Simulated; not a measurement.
# P8Lu6, PBE: a self-consistent calculation at fixed positions

Program: an electronic-structure code (development build), plane waves with its own PAW datasets. The cell is a known structure type with other elements put in, then strained and with its atoms displaced. It was generated, and needn't be a real material.

## Input

Lengths are in Å, energies in eV and positions fractional. Keys for the starting density, mixing and convergence are left out.

```yaml
crystal:
  lattice:
    - [-4.059332, 4.171143, 4.172267]
    - [3.995659, -4.196108, 4.133559]
    - [4.093373, 4.230148, -4.197232]
  atoms:
    - { symbol: P, position: [0.106742, 0.140964, 0.130256] }
    - { symbol: P, position: [0.841754, 0.541399, 0.001093] }
    - { symbol: P, position: [0.618561, 0.033843, 0.376962] }
    - { symbol: P, position: [0.009398, 0.876211, 0.513106] }
    - { symbol: P, position: [0.325695, 0.501642, 0.010957] }
    - { symbol: P, position: [0.698008, 0.660625, 0.652929] }
    - { symbol: P, position: [0.010698, 0.345648, 0.537985] }
    - { symbol: P, position: [0.467953, 0.981531, 0.749115] }
    - { symbol: Lu, position: [0.262955, 0.639411, 0.38219] }
    - { symbol: Lu, position: [0.389755, 0.283589, 0.66439] }
    - { symbol: Lu, position: [0.751305, 0.868411, 0.094506] }
    - { symbol: Lu, position: [0.117674, 0.815066, 0.882869] }
    - { symbol: Lu, position: [0.578779, 0.364251, 0.256119] }
    - { symbol: Lu, position: [0.844789, 0.06524, 0.695725] }
kpoints:
  mp_grid: { grid: [3, 3, 3], shift: [0.5, 0.0, 0.5] }
magnetization:
  spin_polarized: false
scf:
  occupations: { method: fermi_dirac }
  lower_state_search: "off"
hamiltonian:
  pseudopotentials: { kind: paw }
  xc: pbe
basis:
  ecutwfc: 420
```

## Result

- Free energy: -94449.2692 eV per cell, -6746.3764 eV per atom (its zero depends on the PAW datasets)
- Energy extrapolated to zero smearing: -94449.1460 eV per cell
- Valence electrons: 190
- k-points at the start of the run: 14
- Spin: not polarised

Electrons near each atom are the smooth valence density's integral over a sphere (radii in Å: P 1.39, Lu 1.40). The spheres may overlap, only waves up to 11 Å⁻¹ are summed, and the values aren't ionic charges.

| Atom | Electrons |
|---|---|
| P 1 | 4.75 |
| P 2 | 4.47 |
| P 3 | 4.83 |
| P 4 | 4.63 |
| P 5 | 4.47 |
| P 6 | 4.82 |
| P 7 | 4.41 |
| P 8 | 4.69 |
| Lu 9 | 22.99 |
| Lu 10 | 22.97 |
| Lu 11 | 23.10 |
| Lu 12 | 23.09 |
| Lu 13 | 22.90 |
| Lu 14 | 23.45 |

Long-wave Fourier components of the smooth valence density, as its integral over the cell times exp(-iG·r), in electrons:

| h k l | d, Å | Re | Im |
|---|---|---|---|
| 0 1 -1 | 5.924 | 5.59 | -5.84 |
| 1 0 0 | 5.889 | -6.08 | 2.40 |
| 0 0 1 | 5.851 | -3.37 | 7.93 |
| 1 0 -1 | 5.840 | 6.03 | -6.00 |
| 1 -1 0 | 5.803 | 21.5 | -2.28 |
| 0 1 0 | 5.750 | 11.8 | 6.98 |
| 1 -1 1 | 4.200 | 15.3 | -5.28 |
| 1 1 -1 | 4.152 | -5.77 | -0.70 |
| 1 -1 -1 | 4.044 | 6.23 | -21.6 |
| 0 1 -2 | 3.426 | 36.8 | 57.7 |
| 1 1 -2 | 3.411 | -32.1 | -57.1 |
| 1 0 1 | 3.395 | 23.7 | 38.4 |
| 2 -1 0 | 3.394 | -32.9 | 43.3 |
| 1 -2 1 | 3.389 | -23.0 | -58.2 |

This state isn't known to be the ground state.
